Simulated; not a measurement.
# Ni4Si2Te4, PBE: a self-consistent calculation at fixed positions

Program: an electronic-structure code (development build), plane waves with its own PAW datasets. The cell is a known structure type with other elements put in, at an estimated volume. It was generated, and needn't be a real material.

## Input

Lengths are in Å, energies in eV and positions fractional. Keys for the starting density, mixing and convergence are left out.

```yaml
crystal:
  lattice:
    - [1.861193, 3.223677, 0.0]
    - [-1.861193, 3.223677, 0.0]
    - [0.0, 0.0, 14.933345]
  atoms:
    - { symbol: Ni, position: [0.0, 0.0, 0.1657] }
    - { symbol: Ni, position: [0.0, 0.0, 0.6657] }
    - { symbol: Ni, position: [0.0, 0.0, 0.3343] }
    - { symbol: Ni, position: [0.0, 0.0, 0.8343] }
    - { symbol: Si, position: [0.33333, 0.33334, 0.25] }
    - { symbol: Si, position: [0.66666, 0.66667, 0.75] }
    - { symbol: Te, position: [0.33333, 0.33334, 0.58704] }
    - { symbol: Te, position: [0.66666, 0.66667, 0.08704] }
    - { symbol: Te, position: [0.33333, 0.33334, 0.91296] }
    - { symbol: Te, position: [0.66667, 0.66667, 0.41296] }
kpoints:
  mp_grid: { grid: [6, 6, 2], shift: [0.0, 0.0, 0.5] }
magnetization:
  spin_polarized: false
scf:
  occupations: { method: methfessel_paxton, width: 0.1782 }
  lower_state_search: "off"
hamiltonian:
  pseudopotentials: { kind: paw }
  xc: pbe
basis:
  ecutwfc: 420
```

## Result

- Free energy: -52552.5379 eV per cell, -5255.2538 eV per atom (its zero depends on the PAW datasets)
- Energy extrapolated to zero smearing: -52552.5339 eV per cell
- Valence electrons: 144
- k-points at the start of the run: 7
- Spin: not polarised

Electrons near each atom are the smooth valence density's integral over a sphere (radii in Å: Ni 1.38, Si 1.40, Te 1.40). The spheres may overlap, only waves up to 11 Å⁻¹ are summed, and the values aren't ionic charges.

| Atom | Electrons |
|---|---|
| Ni 1 | 18.15 |
| Ni 2 | 18.15 |
| Ni 3 | 18.15 |
| Ni 4 | 18.15 |
| Si 5 | 3.30 |
| Si 6 | 3.30 |
| Te 7 | 14.20 |
| Te 8 | 14.20 |
| Te 9 | 14.20 |
| Te 10 | 14.20 |

Long-wave Fourier components of the smooth valence density, as its integral over the cell times exp(-iG·r), in electrons:

| h k l | d, Å | Re | Im |
|---|---|---|---|
| 0 0 2 | 7.467 | -13.5 | 0.00 |
| 0 0 4 | 3.733 | -53.1 | 0.00 |
| 0 1 0 | 3.224 | 35.3 | 0.00 |
| 1 0 0 | 3.224 | 35.3 | 0.00 |
| 1 1 0 | 3.224 | 35.3 | 0.00 |
| 0 1 1 | 3.151 | 15.6 | 0.00 |
| 0 1 -1 | 3.151 | -15.6 | 0.00 |
| 1 0 1 | 3.151 | 15.6 | 0.00 |
| 1 0 -1 | 3.151 | -15.6 | 0.00 |
| 1 1 1 | 3.151 | -15.6 | 0.00 |
| 1 1 -1 | 3.151 | 15.6 | 0.00 |
| 0 1 2 | 2.960 | -34.0 | 0.00 |
| 0 1 -2 | 2.960 | -34.0 | 0.00 |
| 1 0 2 | 2.960 | -34.0 | 0.00 |

This state isn't known to be the ground state.
